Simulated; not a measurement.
# Ni4W, PBE: a self-consistent calculation at fixed positions

Program: an electronic-structure code (development build), plane waves with its own PAW datasets. The cell matches entry 1523560 of the Crystallography Open Database, at 0.987 times its volume per atom.

## Input

Lengths are in Å, energies in eV and positions fractional. Keys for the starting density, mixing and convergence are left out.

```yaml
crystal:
  lattice:
    - [0.0, 0.0, 3.537069]
    - [2.852154, -2.852154, 1.768535]
    - [2.852154, 2.852154, -1.768535]
  atoms:
    - { symbol: Ni, position: [0.4, 0.8, 0.6] }
    - { symbol: Ni, position: [0.2, 0.4, 0.8] }
    - { symbol: Ni, position: [0.6, 0.2, 0.4] }
    - { symbol: Ni, position: [0.8, 0.6, 0.2] }
    - { symbol: W, position: [0.0, 0.0, 0.0] }
kpoints:
  mp_grid: { grid: [6, 5, 5], shift: [0.5, 0.5, 0.5] }
magnetization:
  spin_polarized: false
scf:
  occupations: { method: fermi_dirac, width: 0.1077 }
  lower_state_search: "off"
hamiltonian:
  pseudopotentials: { kind: paw }
  xc: pbe
basis:
  ecutwfc: 420
```

## Result

- Free energy: -33744.3448 eV per cell, -6748.8690 eV per atom (its zero depends on the PAW datasets)
- Energy extrapolated to zero smearing: -33744.2559 eV per cell
- Valence electrons: 86
- k-points at the start of the run: 75
- Spin: not polarised

Electrons near each atom are the smooth valence density's integral over a sphere (radii in Å: Ni 1.38, W 1.40). The spheres may overlap, only waves up to 11 Å⁻¹ are summed, and the values aren't ionic charges.

| Atom | Electrons |
|---|---|
| Ni 1 | 18.12 |
| Ni 2 | 18.12 |
| Ni 3 | 18.12 |
| Ni 4 | 18.12 |
| W 5 | 12.68 |

Long-wave Fourier components of the smooth valence density, as its integral over the cell times exp(-iG·r), in electrons:

| h k l | d, Å | Re | Im |
|---|---|---|---|
| 0 1 0 | 4.034 | -5.69 | 0.00 |
| 0 0 1 | 4.034 | -5.69 | 0.00 |
| 1 0 0 | 3.006 | -6.34 | 0.00 |
| 1 0 -1 | 3.006 | -6.34 | 0.00 |
| 1 1 0 | 3.006 | -6.34 | 0.00 |
| 1 1 -1 | 3.006 | -6.34 | 0.00 |
| 0 1 1 | 2.852 | -6.46 | 0.00 |
| 0 1 -1 | 2.852 | -6.46 | 0.00 |
| 1 1 1 | 2.069 | -6.60 | 0.00 |
| 1 2 0 | 2.069 | 47.0 | 0.00 |
| 1 -1 -1 | 2.069 | 47.0 | 0.00 |
| 1 0 1 | 2.069 | 47.0 | 0.00 |
| 1 2 -1 | 2.069 | -6.60 | 0.00 |
| 1 -1 0 | 2.069 | -6.60 | 0.00 |

This state isn't known to be the ground state.
